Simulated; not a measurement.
# Be, a composed functional: a self-consistent calculation at fixed positions

Program: an electronic-structure code (development build), plane waves with its own PAW datasets. The cell is a known structure type with other elements put in, at an estimated volume. It was generated, and needn't be a real material.

## Input

Lengths are in Å, energies in eV and positions fractional. Keys for the starting density, mixing and convergence are left out.

```yaml
crystal:
  lattice:
    - [-1.273972, 1.273972, 1.273972]
    - [1.273972, -1.273972, 1.273972]
    - [1.273972, 1.273972, -1.273972]
  atoms:
    - { symbol: Be, position: [0.0, 0.0, 0.0] }
kpoints:
  mp_grid: { grid: [6, 6, 6], shift: [0, 0, 0] }
magnetization:
  spin_polarized: false
scf:
  occupations: { method: fermi_dirac }
hamiltonian:
  pseudopotentials: { kind: paw }
  xc:
    exchange: pbe
    correlation: pbe
    exx: { coeff: 0.175, omega: 0.23 }
basis:
  ecutwfc: 420
```

## Result

The hybrid ran on the mesh above. Its free energy and density were then corrected to a 10×10×10 mesh, by adding the change that a PBE run showed between the two meshes.

- Free energy: -92.7211 eV per cell, -92.7211 eV per atom (its zero depends on the PAW datasets)
- Valence electrons: 2
- k-points at the start of the run: 16
- Spin: not polarised

Electrons near each atom are the smooth valence density's integral over a sphere (radii in Å: Be 1.31). The spheres may overlap, only waves up to 11 Å⁻¹ are summed, and the values aren't ionic charges.

| Atom | Electrons |
|---|---|
| Be 1 | 2.28 |

Long-wave Fourier components of the smooth valence density, as its integral over the cell times exp(-iG·r), in electrons:

| h k l | d, Å | Re | Im |
|---|---|---|---|
| 0 0 1 | 1.802 | -0.03 | 0.00 |
| 0 1 0 | 1.802 | -0.03 | 0.00 |
| 0 1 -1 | 1.802 | -0.03 | 0.00 |
| 1 0 0 | 1.802 | -0.03 | 0.00 |
| 1 0 -1 | 1.802 | -0.03 | 0.00 |
| 1 -1 0 | 1.802 | -0.03 | 0.00 |
| 1 1 -1 | 1.274 | -0.04 | 0.00 |
| 1 -1 1 | 1.274 | -0.04 | 0.00 |
| 1 -1 -1 | 1.274 | -0.04 | 0.00 |
| 0 1 1 | 1.040 | -0.02 | 0.00 |
| 0 1 -2 | 1.040 | -0.02 | 0.00 |
| 0 2 -1 | 1.040 | -0.02 | 0.00 |
| 1 0 1 | 1.040 | -0.02 | 0.00 |
| 1 0 -2 | 1.040 | -0.02 | 0.00 |

This state isn't known to be the ground state.
